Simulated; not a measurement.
# S4C4Pb2N4, a composed functional: a self-consistent calculation at fixed positions

Program: an electronic-structure code (development build), plane waves with its own PAW datasets. The cell is a slab in vacuum. It was generated, and needn't be a real material.

## Input

Lengths are in Å, energies in eV and positions fractional. Keys for the starting density, mixing and convergence are left out.

```yaml
crystal:
  lattice:
    - [5.954913, 0.0, 0.0]
    - [0.205293, -8.324587, 0.0]
    - [0.0, 0.0, 15.19992]
  atoms:
    - { symbol: S, position: [0.566918, 0.839779, 0.268455] }
    - { symbol: S, position: [0.734529, 0.669825, 0.055312] }
    - { symbol: S, position: [0.806113, 0.169388, 0.019808] }
    - { symbol: S, position: [0.637915, 0.32616, 0.234857] }
    - { symbol: C, position: [0.784237, 0.896708, 0.228937] }
    - { symbol: C, position: [0.128775, 0.621969, 0.315427] }
    - { symbol: C, position: [0.558092, 0.114302, 0.066522] }
    - { symbol: C, position: [0.649715, 0.408719, 0.329662] }
    - { symbol: Pb, position: [0.249035, 0.749538, 0.108393] }
    - { symbol: Pb, position: [0.118856, 0.269107, 0.188399] }
    - { symbol: "N", position: [0.974875, 0.952774, 0.201541] }
    - { symbol: "N", position: [0.137791, 0.568506, 0.245558] }
    - { symbol: "N", position: [0.378829, 0.046941, 0.086984] }
    - { symbol: "N", position: [0.21418, 0.444523, 0.051005] }
kpoints:
  mp_grid: { grid: [3, 2, 1], shift: [0.0, 0.5, 0.0] }
magnetization:
  spin_polarized: false
scf:
  occupations: { method: fermi_dirac }
  lower_state_search: "off"
hamiltonian:
  pseudopotentials: { kind: paw }
  xc: { exchange: r2scan, correlation: pbe }
basis:
  ecutwfc: 500
```

## Result

- Free energy: -29990.9497 eV per cell, -2142.2107 eV per atom (its zero depends on the PAW datasets)
- Energy extrapolated to zero smearing: -29990.7561 eV per cell
- Valence electrons: 88
- k-points at the start of the run: 3
- Spin: not polarised

Electrons near each atom are the smooth valence density's integral over a sphere (radii in Å: S 1.32, C 1.06, Pb 1.40, N 1.02). The spheres may overlap, only waves up to 11 Å⁻¹ are summed, and the values aren't ionic charges.

| Atom | Electrons |
|---|---|
| S 1 | 5.82 |
| S 2 | 4.88 |
| S 3 | 5.42 |
| S 4 | 5.65 |
| C 5 | 4.59 |
| C 6 | 4.50 |
| C 7 | 4.41 |
| C 8 | 3.52 |
| Pb 9 | 11.66 |
| Pb 10 | 11.71 |
| N 11 | 5.02 |
| N 12 | 5.41 |
| N 13 | 5.12 |
| N 14 | 4.20 |

Long-wave Fourier components of the smooth valence density, as its integral over the cell times exp(-iG·r), in electrons:

| h k l | d, Å | Re | Im |
|---|---|---|---|
| 0 0 1 | 15.200 | 37.8 | -61.3 |
| 0 1 0 | 8.325 | -1.06 | 0.92 |
| 0 0 2 | 7.600 | -15.3 | -32.8 |
| 0 1 1 | 7.301 | 6.60 | 1.14 |
| 0 1 -1 | 7.301 | 3.91 | -2.21 |
| 1 0 0 | 5.953 | 5.42 | -9.68 |
| 0 1 2 | 5.613 | 2.90 | -6.81 |
| 0 1 -2 | 5.613 | 1.85 | 8.30 |
| 1 0 1 | 5.543 | -7.08 | -14.2 |
| 1 0 -1 | 5.543 | 9.79 | -1.74 |
| 0 0 3 | 5.067 | -3.73 | -2.23 |
| 1 1 0 | 4.900 | 0.42 | 5.57 |
| 1 -1 0 | 4.787 | -10.1 | 9.87 |
| 1 0 2 | 4.686 | -22.7 | -2.85 |

This state isn't known to be the ground state.
